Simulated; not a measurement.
# P3Rh6, r2SCAN: a self-consistent calculation at fixed positions

Program: an electronic-structure code (development build), plane waves with its own PAW datasets. The cell is a known structure type with other elements put in, at an estimated volume. It was generated, and needn't be a real material.

## Input

Lengths are in Å, energies in eV and positions fractional. Keys for the starting density, mixing and convergence are left out.

```yaml
crystal:
  lattice:
    - [3.03944375, 5.26447034, 0.0]
    - [-3.03944375, 5.26447034, 0.0]
    - [0.0, 0.0, 3.49676054]
  atoms:
    - { symbol: P, position: [0.3333, 0.3334, 0.0] }
    - { symbol: P, position: [0.6667, 0.6666, 0.0] }
    - { symbol: Rh, position: [0.4, 0.6, 0.5] }
    - { symbol: Rh, position: [0.6, 0.0, 0.5] }
    - { symbol: Rh, position: [0.0, 0.4, 0.5] }
    - { symbol: Rh, position: [0.74, 0.26, 0.0] }
    - { symbol: Rh, position: [0.26, 0.0, 0.0] }
    - { symbol: Rh, position: [0.0, 0.74, 0.0] }
    - { symbol: P, position: [0.0, 0.0, 0.5] }
kpoints:
  mp_grid: { grid: [4, 4, 5], shift: [0.0, 0.0, 0.5] }
magnetization:
  spin_polarized: false
scf:
  occupations: { method: cold, width: 0.038 }
  lower_state_search: "off"
hamiltonian:
  pseudopotentials: { kind: paw }
  xc: r2scan
basis:
  ecutwfc: 500
```

## Result

- Free energy: -40774.0872 eV per cell, -4530.4541 eV per atom (its zero depends on the PAW datasets)
- Energy extrapolated to zero smearing: -40774.0867 eV per cell
- Valence electrons: 117
- k-points at the start of the run: 21
- Spin: not polarised

Electrons near each atom are the smooth valence density's integral over a sphere (radii in Å: P 1.39, Rh 1.40). The spheres may overlap, only waves up to 11 Å⁻¹ are summed, and the values aren't ionic charges.

| Atom | Electrons |
|---|---|
| P 1 | 5.41 |
| P 2 | 5.41 |
| Rh 3 | 16.56 |
| Rh 4 | 16.56 |
| Rh 5 | 16.56 |
| Rh 6 | 16.96 |
| Rh 7 | 16.96 |
| Rh 8 | 16.96 |
| P 9 | 5.71 |

Long-wave Fourier components of the smooth valence density, as the integral over the cell of the density times exp(-iG·r), in electrons:

| h k l | d, Å | Re | Im |
|---|---|---|---|
| 0 1 0 | 5.264 | 3.69 | 0.00 |
| 1 0 0 | 5.264 | 3.70 | 0.00 |
| 1 1 0 | 5.264 | 3.70 | 0.00 |
| 0 0 1 | 3.497 | 2.22 | 0.00 |
| 1 2 0 | 3.039 | -21.0 | 0.06 |
| 1 -1 0 | 3.039 | -21.0 | 0.06 |
| 2 1 0 | 3.039 | -21.0 | -0.06 |
| 0 1 1 | 2.913 | 12.3 | 0.00 |
| 0 1 -1 | 2.913 | 12.3 | 0.00 |
| 1 0 1 | 2.913 | 12.4 | 0.00 |
| 1 0 -1 | 2.913 | 12.4 | 0.00 |
| 1 1 1 | 2.913 | 12.4 | 0.00 |
| 1 1 -1 | 2.913 | 12.4 | 0.00 |
| 0 2 0 | 2.632 | 5.99 | 0.00 |

This state isn't known to be the ground state.
